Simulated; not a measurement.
# COCl2H2, BLYP: a self-consistent calculation at fixed positions

Program: an electronic-structure code (development build), plane waves with its own PAW datasets. The system is an isolated atom, molecule or cluster in a periodic box.

## Input

Lengths are in Å, energies in eV and positions fractional. Keys for the starting density, mixing and convergence are left out.

```yaml
crystal:
  lattice:
    - [13.36043, 0.0, 0.0]
    - [0.0, 13.570503, 0.0]
    - [0.0, 0.0, 14.412766]
  atoms:
    - { symbol: C, position: [0.491644286, 0.4950589, 0.487774583] }
    - { symbol: O, position: [0.470938065, 0.584163348, 0.452802972] }
    - { symbol: Cl, position: [0.577624938, 0.415836652, 0.422599112] }
    - { symbol: Cl, position: [0.546055734, 0.511640003, 0.608464303] }
    - { symbol: H, position: [0.422375062, 0.45036783, 0.497668772] }
    - { symbol: H, position: [0.432690483, 0.578216876, 0.391535697] }
kpoints:
  mp_grid: { grid: [1, 1, 1], shift: [0.0, 0.0, 0.0] }
magnetization:
  spin_polarized: false
scf:
  occupations: { method: fermi_dirac }
  lower_state_search: "off"
hamiltonian:
  pseudopotentials: { kind: paw }
  xc: blyp
basis:
  ecutwfc: 420
```

## Result

- Free energy: -3022.0907 eV per cell, -503.6818 eV per atom (its zero depends on the PAW datasets)
- Energy extrapolated to zero smearing: -3022.0907 eV per cell
- Valence electrons: 26
- k-points at the start of the run: 1
- Spin: not polarised

Electrons near each atom are the smooth valence density's integral over a sphere (radii in Å: C 1.06, O 0.95, Cl 1.28, H 0.66). The spheres may overlap, only waves up to 11 Å⁻¹ are summed, and the values aren't ionic charges.

| Atom | Electrons |
|---|---|
| C 1 | 4.54 |
| O 2 | 5.98 |
| Cl 3 | 6.27 |
| Cl 4 | 6.20 |
| H 5 | 0.86 |
| H 6 | 0.90 |

Long-wave Fourier components of the smooth valence density, as its integral over the cell times exp(-iG·r), in electrons:

| h k l | d, Å | Re | Im |
|---|---|---|---|
| 0 0 1 | 14.413 | -22.5 | -1.41 |
| 0 1 0 | 13.570 | -23.3 | 0.09 |
| 1 0 0 | 13.360 | -23.8 | 3.15 |
| 0 1 1 | 9.880 | 19.4 | 0.48 |
| 0 1 -1 | 9.880 | 20.9 | -0.93 |
| 1 0 1 | 9.798 | 20.5 | -1.20 |
| 1 0 -1 | 9.798 | 20.9 | -3.52 |
| 1 1 0 | 9.521 | 23.3 | -3.24 |
| 1 -1 0 | 9.521 | 19.4 | -2.33 |
| 1 1 1 | 7.944 | -19.3 | 1.08 |
| 1 1 -1 | 7.944 | -21.2 | 4.13 |
| 1 -1 1 | 7.944 | -17.0 | 1.99 |
| 1 -1 -1 | 7.944 | -16.6 | 1.06 |
| 0 0 2 | 7.206 | 14.1 | 3.50 |

This state isn't known to be the ground state.
